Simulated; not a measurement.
# Ca, a composed functional: a self-consistent calculation at fixed positions

Program: an electronic-structure code (development build), plane waves with its own PAW datasets. The cell matches entry 9008530 of the Crystallography Open Database, at 1.071 times its volume per atom.

## Input

Lengths are in Å, energies in eV and positions fractional. Keys for the starting density, mixing and convergence are left out.

```yaml
crystal:
  lattice:
    - [-2.240956, 2.240956, 2.240956]
    - [2.240956, -2.240956, 2.240956]
    - [2.240956, 2.240956, -2.240956]
  atoms:
    - { symbol: Ca, position: [0.0, 0.0, 0.0] }
kpoints:
  mp_grid: { grid: [6, 6, 6], shift: [0.5, 0.5, 0.5] }
magnetization:
  spin_polarized: false
scf:
  occupations: { method: methfessel_paxton, width: 0.0355 }
  lower_state_search: "off"
hamiltonian:
  pseudopotentials: { kind: paw }
  xc: { exchange: r2scan, correlation: pbe }
basis:
  ecutwfc: 500
```

## Result

- Free energy: -1821.6534 eV per cell, -1821.6534 eV per atom (its zero depends on the PAW datasets)
- Energy extrapolated to zero smearing: -1821.6530 eV per cell
- Valence electrons: 10
- k-points at the start of the run: 14
- Spin: not polarised

Electrons near each atom are the smooth valence density's integral over a sphere (radii in Å: Ca 1.40). The spheres may overlap, only waves up to 11 Å⁻¹ are summed, and the values aren't ionic charges.

| Atom | Electrons |
|---|---|
| Ca 1 | 8.25 |

Long-wave Fourier components of the smooth valence density, as its integral over the cell times exp(-iG·r), in electrons:

| h k l | d, Å | Re | Im |
|---|---|---|---|
| 0 0 1 | 3.169 | 5.72 | 0.00 |
| 0 1 0 | 3.169 | 5.72 | 0.00 |
| 0 1 -1 | 3.169 | 5.72 | 0.00 |
| 1 0 0 | 3.169 | 5.72 | 0.00 |
| 1 0 -1 | 3.169 | 5.72 | 0.00 |
| 1 -1 0 | 3.169 | 5.72 | 0.00 |
| 1 1 -1 | 2.241 | 4.26 | 0.00 |
| 1 -1 1 | 2.241 | 4.26 | 0.00 |
| 1 -1 -1 | 2.241 | 4.26 | 0.00 |
| 0 1 1 | 1.830 | 3.14 | 0.00 |
| 0 1 -2 | 1.830 | 3.14 | 0.00 |
| 0 2 -1 | 1.830 | 3.14 | 0.00 |
| 1 0 1 | 1.830 | 3.14 | 0.00 |
| 1 0 -2 | 1.830 | 3.14 | 0.00 |

This state isn't known to be the ground state.
